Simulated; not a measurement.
# Cs2NbCl6, a composed functional: a self-consistent calculation at fixed positions

Program: an electronic-structure code (development build), plane waves with its own PAW datasets. The cell is a known structure type with other elements put in, then strained and with its atoms displaced. It was generated, and needn't be a real material.

## Input

Lengths are in Å, energies in eV and positions fractional. Keys for the starting density, mixing and convergence are left out.

```yaml
crystal:
  lattice:
    - [-0.001514, 5.088551, 5.0209]
    - [5.073188, -0.046299, 5.065686]
    - [4.979004, 5.039152, 0.047885]
  atoms:
    - { symbol: Cs, position: [0.233609, 0.243816, 0.280338] }
    - { symbol: Cs, position: [0.730967, 0.742843, 0.772272] }
    - { symbol: Nb, position: [0.003174, 0.997618, 0.995055] }
    - { symbol: Cl, position: [0.759254, 0.227892, 0.235797] }
    - { symbol: Cl, position: [0.227594, 0.754158, 0.267304] }
    - { symbol: Cl, position: [0.249616, 0.742398, 0.752143] }
    - { symbol: Cl, position: [0.760909, 0.234063, 0.768576] }
    - { symbol: Cl, position: [0.207828, 0.253512, 0.763178] }
    - { symbol: Cl, position: [0.772421, 0.758684, 0.237143] }
kpoints:
  mp_grid: { grid: [3, 3, 3], shift: [0.0, 0.0, 0.0] }
magnetization:
  spin_polarized: false
scf:
  occupations: { method: fermi_dirac }
  lower_state_search: "off"
hamiltonian:
  pseudopotentials: { kind: paw }
  xc: { exchange: r2scan, correlation: pbesol }
basis:
  ecutwfc: 500
```

## Result

- Free energy: -22499.5826 eV per cell, -2499.9536 eV per atom (its zero depends on the PAW datasets)
- Energy extrapolated to zero smearing: -22499.4696 eV per cell
- Valence electrons: 73
- k-points at the start of the run: 14
- Spin: not polarised

Electrons near each atom are the smooth valence density's integral over a sphere (radii in Å: Cs 1.40, Nb 1.40, Cl 1.28). The spheres may overlap, only waves up to 11 Å⁻¹ are summed, and the values aren't ionic charges.

| Atom | Electrons |
|---|---|
| Cs 1 | 6.70 |
| Cs 2 | 6.70 |
| Nb 3 | 11.28 |
| Cl 4 | 6.31 |
| Cl 5 | 6.26 |
| Cl 6 | 6.26 |
| Cl 7 | 6.30 |
| Cl 8 | 6.33 |
| Cl 9 | 6.31 |

Long-wave Fourier components of the smooth valence density, as its integral over the cell times exp(-iG·r), in electrons:

| h k l | d, Å | Re | Im |
|---|---|---|---|
| 0 1 0 | 5.896 | 11.9 | 0.29 |
| 1 0 0 | 5.826 | 14.3 | -0.06 |
| 1 1 1 | 5.825 | 13.8 | 0.38 |
| 0 0 1 | 5.750 | 11.6 | 0.35 |
| 1 0 1 | 5.086 | 9.19 | 2.39 |
| 0 1 1 | 5.026 | 9.32 | -0.84 |
| 1 1 0 | 5.019 | 9.63 | -0.54 |
| 1 -1 0 | 3.609 | 7.20 | 2.25 |
| 1 2 1 | 3.584 | 7.50 | -1.04 |
| 2 1 1 | 3.574 | 7.72 | 0.85 |
| 0 1 -1 | 3.571 | 7.10 | 1.02 |
| 1 1 2 | 3.542 | 7.11 | -0.66 |
| 1 0 -1 | 3.519 | 6.98 | 3.07 |
| 1 -1 1 | 3.081 | 4.78 | 0.09 |

This state isn't known to be the ground state.
